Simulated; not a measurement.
# In2Ge2O7, a composed functional: a self-consistent calculation at fixed positions

Program: an electronic-structure code (development build), plane waves with its own PAW datasets. The cell is strained, with displaced atoms. It was generated, and needn't be a real material.

## Input

Lengths are in Å, energies in eV and positions fractional. Keys for the starting density, mixing and convergence are left out.

```yaml
crystal:
  lattice:
    - [3.245683, 4.232307, 0.05351]
    - [3.264854, -4.246832, -0.022062]
    - [1.01988, -0.043686, -4.681509]
  atoms:
    - { symbol: In, position: [0.304883, 0.690167, 0.002321] }
    - { symbol: In, position: [0.688908, 0.321342, 0.986198] }
    - { symbol: Ge, position: [0.23, 0.241126, 0.606323] }
    - { symbol: Ge, position: [0.766578, 0.756786, 0.407346] }
    - { symbol: O, position: [0.987722, 0.996381, 0.50296] }
    - { symbol: O, position: [0.400645, 0.406421, 0.272232] }
    - { symbol: O, position: [0.609826, 0.605825, 0.721383] }
    - { symbol: O, position: [0.400699, 0.071496, 0.789025] }
    - { symbol: O, position: [0.930718, 0.59203, 0.21093] }
    - { symbol: O, position: [0.590395, 0.918526, 0.219012] }
    - { symbol: O, position: [0.085474, 0.40666, 0.790682] }
kpoints:
  mp_grid: { grid: [4, 4, 4], shift: [0.0, 0.0, 0.0] }
magnetization:
  spin_polarized: false
scf:
  occupations: { method: fermi_dirac }
  lower_state_search: "off"
hamiltonian:
  pseudopotentials: { kind: paw }
  xc:
    exchange: { pbe: { weight: 1.0, kappa: 0.463, mu: 0.276 } }
    correlation: pbe
basis:
  ecutwfc: 420
```

## Result

- Free energy: -23851.9992 eV per cell, -2168.3636 eV per atom (its zero depends on the PAW datasets)
- Energy extrapolated to zero smearing: -23851.9992 eV per cell
- Valence electrons: 96
- k-points at the start of the run: 36
- Spin: not polarised

Electrons near each atom are the smooth valence density's integral over a sphere (radii in Å: In 1.40, Ge 1.40, O 0.95). The spheres may overlap, only waves up to 11 Å⁻¹ are summed, and the values aren't ionic charges.

| Atom | Electrons |
|---|---|
| In 1 | 11.90 |
| In 2 | 11.80 |
| Ge 3 | 15.85 |
| Ge 4 | 16.23 |
| O 5 | 5.94 |
| O 6 | 5.86 |
| O 7 | 5.98 |
| O 8 | 5.87 |
| O 9 | 5.87 |
| O 10 | 5.84 |
| O 11 | 5.94 |

Long-wave Fourier components of the smooth valence density, as its integral over the cell times exp(-iG·r), in electrons:

| h k l | d, Å | Re | Im |
|---|---|---|---|
| 0 1 0 | 5.093 | -9.82 | 1.06 |
| 1 0 0 | 5.090 | -7.22 | -0.14 |
| 0 0 1 | 4.686 | -0.92 | 1.45 |
| 1 -1 0 | 4.239 | 14.4 | 0.01 |
| 0 1 1 | 3.800 | 5.38 | -0.33 |
| 1 0 1 | 3.751 | 3.76 | -1.33 |
| 1 0 -1 | 3.208 | -25.0 | -1.71 |
| 1 1 0 | 3.184 | -15.0 | -0.42 |
| 0 1 -1 | 3.179 | -26.6 | -0.87 |
| 1 -1 -1 | 3.172 | -35.3 | -1.81 |
| 1 -1 1 | 3.116 | -34.5 | -0.16 |
| 1 1 1 | 2.933 | 32.7 | -0.89 |
| 1 -2 0 | 2.584 | 8.44 | 0.96 |
| 2 -1 0 | 2.583 | 11.8 | 1.68 |

This state isn't known to be the ground state.
